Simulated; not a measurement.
# Sm3In3Mg3, PBE: a self-consistent calculation at fixed positions

Program: an electronic-structure code (development build), plane waves with its own PAW datasets. The cell is strained, with displaced atoms. It was generated, and needn't be a real material.

## Input

Lengths are in Å, energies in eV and positions fractional. Keys for the starting density, mixing and convergence are left out.

```yaml
crystal:
  lattice:
    - [3.787959, 6.545597, -0.007544]
    - [-3.841793, 6.576678, 0.050959]
    - [-0.03614, 0.015485, 4.773118]
  atoms:
    - { symbol: Sm, position: [0.560471, 0.484727, 0.990525], spin: 5.0 }
    - { symbol: Sm, position: [0.412394, 0.017909, 0.037255], spin: -5.0 }
    - { symbol: Sm, position: [0.968728, 0.600461, 0.043925], spin: 5.0 }
    - { symbol: In, position: [0.01801, 0.979695, 0.026245], spin: 0.0 }
    - { symbol: Mg, position: [0.235616, 0.786364, 0.508203], spin: 0.0 }
    - { symbol: Mg, position: [0.713753, 0.074733, 0.490159], spin: 0.0 }
    - { symbol: Mg, position: [0.96921, 0.242933, 0.53855], spin: 0.0 }
    - { symbol: In, position: [0.314962, 0.358043, 0.480324], spin: 0.0 }
    - { symbol: In, position: [0.635107, 0.669575, 0.483661], spin: 0.0 }
kpoints:
  mp_grid: { grid: [3, 3, 4], shift: [0.5, 0.5, 0.5] }
magnetization:
  spin_polarized: true
scf:
  occupations: { method: fermi_dirac, width: 0.0475 }
hamiltonian:
  pseudopotentials: { kind: paw }
  xc: pbe
basis:
  ecutwfc: 420
```

## Result

- Free energy: -47300.3786 eV per cell, -5255.5976 eV per atom (its zero depends on the PAW datasets)
- Energy extrapolated to zero smearing: -47300.2618 eV per cell
- Valence electrons: 117
- k-points at the start of the run: 18
- Spin: collinear
- Total spin moment of the cell: about 5.9 μB

Electrons near each atom are the smooth valence density's integral over a sphere (radii in Å: Sm 1.40, In 1.40, Mg 1.40). The spheres may overlap, only waves up to 11 Å⁻¹ are summed, and the values aren't ionic charges. The spin moments are the program's own, from other spheres that don't overlap.

| Atom | Electrons | Spin moment, μB |
|---|---|---|
| Sm 1 | 13.78 | 5.59 |
| Sm 2 | 13.75 | -5.66 |
| Sm 3 | 13.73 | 5.65 |
| In 4 | 11.60 | -0.01 |
| Mg 5 | 9.04 | 0.00 |
| Mg 6 | 8.94 | 0.00 |
| Mg 7 | 8.94 | 0.00 |
| In 8 | 11.59 | 0.00 |
| In 9 | 11.71 | 0.01 |

Long-wave Fourier components of the smooth valence density, as its integral over the cell times exp(-iG·r), in electrons:

| h k l | d, Å | Re | Im |
|---|---|---|---|
| 0 1 0 | 6.619 | -1.96 | 3.50 |
| 1 0 0 | 6.572 | -4.09 | -1.08 |
| 1 1 0 | 6.561 | 3.88 | -5.64 |
| 0 0 1 | 4.773 | 0.21 | -7.51 |
| 0 1 1 | 3.902 | 4.39 | 6.36 |
| 1 0 -1 | 3.880 | 4.51 | -0.52 |
| 1 1 1 | 3.871 | -0.73 | 4.09 |
| 1 1 -1 | 3.848 | -6.45 | -7.10 |
| 1 0 1 | 3.844 | 2.56 | -0.03 |
| 0 1 -1 | 3.841 | -1.49 | 8.98 |
| 1 -1 0 | 3.814 | 6.90 | -5.67 |
| 1 2 0 | 3.808 | 12.1 | 1.37 |
| 2 1 0 | 3.781 | 8.91 | 6.16 |
| 0 2 0 | 3.309 | 13.7 | -9.64 |

This state isn't known to be the ground state. An open f shell has many self-consistent states, and a run often ends in a higher one.
